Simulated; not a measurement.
# Ru2Na2O4, PBE: a self-consistent calculation at fixed positions

Program: an electronic-structure code (development build), plane waves with its own PAW datasets. The cell is strained, with displaced atoms. It was generated, and needn't be a real material.

## Input

Lengths are in Å, energies in eV and positions fractional. Keys for the starting density, mixing and convergence are left out.

```yaml
crystal:
  lattice:
    - [4.364284, 2.581865, -0.001317]
    - [-1.470516, 2.609153, 0.015201]
    - [-0.007165, -1.711599, 5.346022]
  atoms:
    - { symbol: Ru, position: [0.289571, 0.813727, 0.52281] }
    - { symbol: Ru, position: [0.759399, 0.287505, 0.520619] }
    - { symbol: Na, position: [0.984877, 0.039485, 0.996364] }
    - { symbol: Na, position: [0.503335, 0.536741, 0.019318] }
    - { symbol: O, position: [0.198718, 0.389031, 0.668795] }
    - { symbol: O, position: [0.668558, 0.768911, 0.685564] }
    - { symbol: O, position: [0.368505, 0.104411, 0.277954] }
    - { symbol: O, position: [0.834991, 0.640938, 0.328146] }
kpoints:
  mp_grid: { grid: [4, 6, 4], shift: [0.0, 0.0, 0.0] }
magnetization:
  spin_polarized: false
scf:
  occupations: { method: fermi_dirac }
  lower_state_search: "off"
hamiltonian:
  pseudopotentials: { kind: paw }
  xc: pbe
basis:
  ecutwfc: 420
```

## Result

- Free energy: -16992.5584 eV per cell, -2124.0698 eV per atom (its zero depends on the PAW datasets)
- Energy extrapolated to zero smearing: -16992.4736 eV per cell
- Valence electrons: 74
- k-points at the start of the run: 52
- Spin: not polarised

Electrons near each atom are the smooth valence density's integral over a sphere (radii in Å: Ru 1.40, Na 1.40, O 0.95). The spheres may overlap, only waves up to 11 Å⁻¹ are summed, and the values aren't ionic charges.

| Atom | Electrons |
|---|---|
| Ru 1 | 16.52 |
| Ru 2 | 17.02 |
| Na 3 | 8.52 |
| Na 4 | 8.72 |
| O 5 | 5.96 |
| O 6 | 6.14 |
| O 7 | 5.77 |
| O 8 | 5.87 |

Long-wave Fourier components of the smooth valence density, as the integral over the cell of the density times exp(-iG·r), in electrons:

| h k l | d, Å | Re | Im |
|---|---|---|---|
| 0 0 1 | 5.353 | -19.1 | 2.33 |
| 1 0 0 | 5.007 | -4.38 | 1.51 |
| 1 0 -1 | 3.981 | 1.30 | -1.35 |
| 1 0 1 | 3.401 | 1.94 | 0.65 |
| 0 1 0 | 2.891 | -0.64 | 1.68 |
| 0 1 -1 | 2.876 | 1.67 | 1.10 |
| 0 0 2 | 2.677 | 17.5 | -7.58 |
| 1 1 -1 | 2.565 | 4.14 | 2.34 |
| 1 0 -2 | 2.531 | 3.44 | -1.88 |
| 1 -1 0 | 2.527 | 1.39 | -0.93 |
| 2 0 0 | 2.504 | -10.2 | 7.37 |
| 1 1 0 | 2.482 | 11.4 | -10.4 |
| 1 -1 1 | 2.428 | 12.8 | 6.04 |
| 2 0 -1 | 2.418 | 18.4 | 1.64 |

This state isn't known to be the ground state.
